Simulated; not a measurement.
# H8Cl2N4Zn, PBE: a self-consistent calculation at fixed positions

Program: an electronic-structure code (development build), plane waves with its own PAW datasets. The cell matches entry 2310379 of the Crystallography Open Database, at 1.018 times its volume per atom.

## Input

Lengths are in Å, energies in eV and positions fractional. Keys for the starting density, mixing and convergence are left out.

```yaml
crystal:
  lattice:
    - [4.520998, 3.982903, 0.0]
    - [4.520998, -3.982903, 0.0]
    - [1.112176, 0.0, -4.002235]
  atoms:
    - { symbol: H, position: [0.325, 0.999, 0.464] }
    - { symbol: H, position: [0.001, 0.675, 0.536] }
    - { symbol: H, position: [0.675, 0.001, 0.536] }
    - { symbol: H, position: [0.999, 0.325, 0.464] }
    - { symbol: Cl, position: [0.2868, 0.2868, 0.0] }
    - { symbol: Cl, position: [0.7132, 0.7132, 0.0] }
    - { symbol: "N", position: [0.239, 0.855, 0.619] }
    - { symbol: "N", position: [0.145, 0.761, 0.381] }
    - { symbol: "N", position: [0.761, 0.145, 0.381] }
    - { symbol: "N", position: [0.855, 0.239, 0.619] }
    - { symbol: H, position: [0.384, 0.734, 0.67] }
    - { symbol: H, position: [0.266, 0.616, 0.33] }
    - { symbol: H, position: [0.616, 0.266, 0.33] }
    - { symbol: H, position: [0.734, 0.384, 0.67] }
    - { symbol: Zn, position: [0.0, 0.0, 0.0] }
kpoints:
  mp_grid: { grid: [3, 3, 5], shift: [0.5, 0.5, 0.0] }
magnetization:
  spin_polarized: false
scf:
  occupations: { method: methfessel_paxton, width: 0.1203 }
  lower_state_search: "off"
hamiltonian:
  pseudopotentials: { kind: paw }
  xc: pbe
basis:
  ecutwfc: 420
```

## Result

- Free energy: -7145.6122 eV per cell, -476.3741 eV per atom (its zero depends on the PAW datasets)
- Energy extrapolated to zero smearing: -7145.6122 eV per cell
- Valence electrons: 54
- k-points at the start of the run: 16
- Spin: not polarised

Electrons near each atom are the smooth valence density's integral over a sphere (radii in Å: H 0.66, Cl 1.28, N 1.02, Zn 1.40). The spheres may overlap, only waves up to 11 Å⁻¹ are summed, and the values aren't ionic charges.

| Atom | Electrons |
|---|---|
| H 1 | 0.85 |
| H 2 | 0.85 |
| H 3 | 0.85 |
| H 4 | 0.85 |
| Cl 5 | 6.21 |
| Cl 6 | 6.21 |
| N 7 | 5.34 |
| N 8 | 5.34 |
| N 9 | 5.34 |
| N 10 | 5.34 |
| H 11 | 0.84 |
| H 12 | 0.84 |
| H 13 | 0.84 |
| H 14 | 0.84 |
| Zn 15 | 11.33 |

Long-wave Fourier components of the smooth valence density, as its integral over the cell times exp(-iG·r), in electrons:

| h k l | d, Å | Re | Im |
|---|---|---|---|
| 0 1 0 | 5.879 | 13.6 | 0.00 |
| 1 0 0 | 5.879 | 13.6 | 0.00 |
| 1 1 0 | 4.356 | 15.1 | 0.00 |
| 0 0 1 | 4.002 | 3.81 | 0.00 |
| 1 -1 0 | 3.983 | 4.37 | 0.00 |
| 0 1 1 | 3.627 | 3.72 | 0.00 |
| 1 0 1 | 3.627 | 3.72 | 0.00 |
| 1 1 1 | 3.442 | -0.52 | 0.00 |
| 0 1 -1 | 3.061 | 2.85 | 0.00 |
| 1 0 -1 | 3.061 | 2.85 | 0.00 |
| 0 2 0 | 2.939 | -6.56 | 0.00 |
| 2 0 0 | 2.939 | -6.56 | 0.00 |
| 1 -1 1 | 2.823 | 23.0 | 0.00 |
| 1 -1 -1 | 2.823 | 23.0 | 0.00 |

This state isn't known to be the ground state.
